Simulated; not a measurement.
# As4Ag2Nd2, PBE: a self-consistent calculation at fixed positions

Program: an electronic-structure code (development build), plane waves with its own PAW datasets. The cell matches entry 1509202 of the Crystallography Open Database, at 0.968 times its volume per atom.

## Input

Lengths are in Å, energies in eV and positions fractional. Keys for the starting density, mixing and convergence are left out.

```yaml
crystal:
  lattice:
    - [3.96842893, 0.0, 0.0]
    - [0.0, 4.00749898, 0.0]
    - [0.0, 0.0, 10.3868961]
  atoms:
    - { symbol: As, position: [0.25, 0.25, 0.1793] }
    - { symbol: As, position: [0.75, 0.75, 0.8207] }
    - { symbol: Ag, position: [0.25, 0.75, 0.0001] }
    - { symbol: Ag, position: [0.75, 0.25, 0.9999] }
    - { symbol: Nd, position: [0.25, 0.25, 0.7301], spin: 3.0 }
    - { symbol: Nd, position: [0.75, 0.75, 0.2699], spin: -3.0 }
    - { symbol: As, position: [0.25, 0.75, 0.4955] }
    - { symbol: As, position: [0.75, 0.25, 0.5045] }
kpoints:
  mp_grid: { grid: [5, 5, 2], shift: [0.0, 0.5, 0.0] }
magnetization:
  spin_polarized: true
scf:
  occupations: { method: fermi_dirac }
hamiltonian:
  pseudopotentials: { kind: paw }
  xc: pbe
basis:
  ecutwfc: 420
```

## Result

- Free energy: -49273.5401 eV per cell, -6159.1925 eV per atom (its zero depends on the PAW datasets)
- Energy extrapolated to zero smearing: -49273.4476 eV per cell
- Valence electrons: 126
- k-points at the start of the run: 26 (the crystal's symmetry wasn't imposed)
- Spin: collinear
- Total spin moment of the cell: about 0.0 μB

Electrons near each atom are the smooth valence density's integral over a sphere (radii in Å: As 1.40, Ag 1.40, Nd 1.40). The spheres may overlap, only waves up to 11 Å⁻¹ are summed, and the values aren't ionic charges. The spin moments are the program's own, from other spheres that don't overlap.

| Atom | Electrons | Spin moment, μB |
|---|---|---|
| As 1 | 14.20 | 0.05 |
| As 2 | 14.20 | -0.05 |
| Ag 3 | 18.20 | 0.00 |
| Ag 4 | 18.20 | 0.00 |
| Nd 5 | 11.58 | 3.09 |
| Nd 6 | 11.58 | -3.09 |
| As 7 | 13.96 | 0.01 |
| As 8 | 13.96 | -0.01 |

Long-wave Fourier components of the smooth valence density, as its integral over the cell times exp(-iG·r), in electrons:

| h k l | d, Å | Re | Im |
|---|---|---|---|
| 0 0 1 | 10.387 | 16.9 | 0.00 |
| 0 0 2 | 5.193 | 21.8 | 0.00 |
| 0 1 1 | 3.739 | -3.55 | 0.00 |
| 0 1 -1 | 3.739 | 3.55 | 0.00 |
| 1 0 1 | 3.707 | -4.93 | 0.00 |
| 1 0 -1 | 3.707 | 4.93 | 0.00 |
| 0 0 3 | 3.462 | -9.70 | 0.00 |
| 0 1 2 | 3.173 | -20.8 | 0.00 |
| 0 1 -2 | 3.173 | 20.8 | 0.00 |
| 1 0 2 | 3.153 | -18.5 | 0.00 |
| 1 0 -2 | 3.153 | 18.5 | 0.00 |
| 1 1 0 | 2.820 | 12.1 | 0.00 |
| 1 -1 0 | 2.820 | -12.1 | 0.00 |
| 1 1 1 | 2.721 | -2.03 | 0.00 |

This state isn't known to be the ground state. An open f shell has many self-consistent states, and a run often ends in a higher one.
